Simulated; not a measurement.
# SnTl2S6As2, PBEsol: a self-consistent calculation at fixed positions

Program: an electronic-structure code (development build), plane waves with its own PAW datasets. The cell is a crystal's, with a point defect. It was generated, and needn't be a real material.

## Input

Lengths are in Å, energies in eV and positions fractional. Keys for the starting density, mixing and convergence are left out.

```yaml
crystal:
  lattice:
    - [6.534952, 0.238086, -0.198397]
    - [-3.061288, 5.715283, 0.166396]
    - [-0.212771, 0.083216, 7.263602]
  atoms:
    - { symbol: Sn, position: [0.007447, 0.000239, 0.992915] }
    - { symbol: Tl, position: [0.325514, 0.667518, 0.389866] }
    - { symbol: Tl, position: [0.664842, 0.329509, 0.614599] }
    - { symbol: S, position: [0.336246, 0.680866, 0.909325] }
    - { symbol: As, position: [0.665346, 0.348446, 0.082802] }
    - { symbol: S, position: [0.211989, 0.338746, 0.774904] }
    - { symbol: S, position: [0.687766, 0.889358, 0.760525] }
    - { symbol: S, position: [0.141869, 0.818696, 0.771792] }
    - { symbol: S, position: [0.802602, 0.676932, 0.212575] }
    - { symbol: As, position: [0.336781, 0.139102, 0.229165] }
    - { symbol: S, position: [0.859295, 0.189558, 0.239359] }
kpoints:
  mp_grid: { grid: [3, 3, 3], shift: [0.0, 0.5, 0.5] }
magnetization:
  spin_polarized: false
scf:
  occupations: { method: fermi_dirac }
  lower_state_search: "off"
hamiltonian:
  pseudopotentials: { kind: paw }
  xc: pbesol
basis:
  ecutwfc: 420
```

## Result

- Free energy: -43476.3733 eV per cell, -3952.3976 eV per atom (its zero depends on the PAW datasets)
- Energy extrapolated to zero smearing: -43476.3257 eV per cell
- Valence electrons: 106
- k-points at the start of the run: 14
- Spin: not polarised

Electrons near each atom are the smooth valence density's integral over a sphere (radii in Å: Sn 1.40, Tl 1.40, S 1.32, As 1.40). The spheres may overlap, only waves up to 11 Å⁻¹ are summed, and the values aren't ionic charges.

| Atom | Electrons |
|---|---|
| Sn 1 | 12.45 |
| Tl 2 | 11.13 |
| Tl 3 | 11.13 |
| S 4 | 5.34 |
| As 5 | 14.45 |
| S 6 | 5.22 |
| S 7 | 5.20 |
| S 8 | 5.43 |
| S 9 | 5.41 |
| As 10 | 14.13 |
| S 11 | 5.30 |

Long-wave Fourier components of the smooth valence density, as the integral over the cell of the density times exp(-iG·r), in electrons:

| h k l | d, Å | Re | Im |
|---|---|---|---|
| 0 0 1 | 7.252 | 16.5 | -11.9 |
| 1 0 0 | 5.869 | -7.68 | -0.45 |
| 0 1 0 | 5.822 | 2.99 | -13.6 |
| 1 -1 0 | 5.516 | 0.46 | -16.9 |
| 1 0 -1 | 4.658 | 14.4 | -1.25 |
| 0 1 1 | 4.599 | 2.38 | -8.03 |
| 1 -1 -1 | 4.532 | 24.2 | -8.50 |
| 0 1 -1 | 4.483 | 19.4 | -4.36 |
| 1 0 1 | 4.472 | 6.57 | 11.4 |
| 1 -1 1 | 4.261 | 2.32 | -9.69 |
| 0 0 2 | 3.626 | -8.16 | -8.34 |
| 1 1 0 | 3.446 | 24.6 | -0.86 |
| 2 -1 0 | 3.257 | 22.7 | 3.03 |
| 1 -2 0 | 3.232 | 37.1 | -0.53 |

This state isn't known to be the ground state.
